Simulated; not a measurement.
# Ag3Er, a composed functional: a self-consistent calculation at fixed positions

Program: an electronic-structure code (development build), plane waves with its own PAW datasets. The cell is a known structure type with other elements put in, then strained and with its atoms displaced. It was generated, and needn't be a real material.

## Input

Lengths are in Å, energies in eV and positions fractional. Keys for the starting density, mixing and convergence are left out.

```yaml
crystal:
  lattice:
    - [4.259219, -0.022453, 0.003172]
    - [-0.022453, 4.312811, 0.066877]
    - [0.003172, 0.066877, 4.33986]
  atoms:
    - { symbol: Ag, position: [0.989323, 0.508121, 0.511817] }
    - { symbol: Ag, position: [0.492545, 0.013632, 0.504004] }
    - { symbol: Ag, position: [0.492292, 0.478382, 0.996881] }
    - { symbol: Er, position: [0.012517, 0.01191, 0.987411] }
kpoints:
  mp_grid: { grid: [4, 4, 4], shift: [0.0, 0.5, 0.5] }
magnetization:
  spin_polarized: false
scf:
  occupations: { method: fermi_dirac, width: 0.1268 }
  lower_state_search: "off"
hamiltonian:
  pseudopotentials: { kind: paw }
  xc: { exchange: { rpw86: 0.47, slater: 0.53 }, correlation: lyp }
basis:
  ecutwfc: 420
```

## Result

- Free energy: -34480.0730 eV per cell, -8620.0183 eV per atom (its zero depends on the PAW datasets)
- Energy extrapolated to zero smearing: -34479.6677 eV per cell
- Valence electrons: 79
- k-points at the start of the run: 32
- Spin: not polarised

Electrons near each atom are the smooth valence density's integral over a sphere (radii in Å: Ag 1.40, Er 1.40). The spheres may overlap, only waves up to 11 Å⁻¹ are summed, and the values aren't ionic charges.

| Atom | Electrons |
|---|---|
| Ag 1 | 18.10 |
| Ag 2 | 18.11 |
| Ag 3 | 18.11 |
| Er 4 | 20.07 |

Long-wave Fourier components of the smooth valence density, as its integral over the cell times exp(-iG·r), in electrons:

| h k l | d, Å | Re | Im |
|---|---|---|---|
| 0 0 1 | 4.338 | 2.05 | 3.23 |
| 0 1 0 | 4.311 | 2.12 | -3.94 |
| 1 0 0 | 4.259 | 2.01 | -1.81 |
| 0 1 1 | 3.106 | 2.08 | -2.14 |
| 1 -1 0 | 3.046 | 2.11 | -4.36 |
| 1 0 1 | 3.042 | 1.99 | -0.48 |
| 1 0 -1 | 3.037 | 1.88 | -3.56 |
| 1 1 0 | 3.014 | 1.59 | 0.38 |
| 0 1 -1 | 3.012 | 1.89 | -2.67 |
| 1 -1 -1 | 2.517 | 44.9 | 1.55 |
| 1 1 1 | 2.502 | 44.8 | -0.08 |
| 1 -1 1 | 2.469 | 44.4 | 1.82 |
| 1 1 -1 | 2.449 | 43.7 | -0.33 |
| 0 0 2 | 2.169 | 38.7 | 0.29 |

This state isn't known to be the ground state.
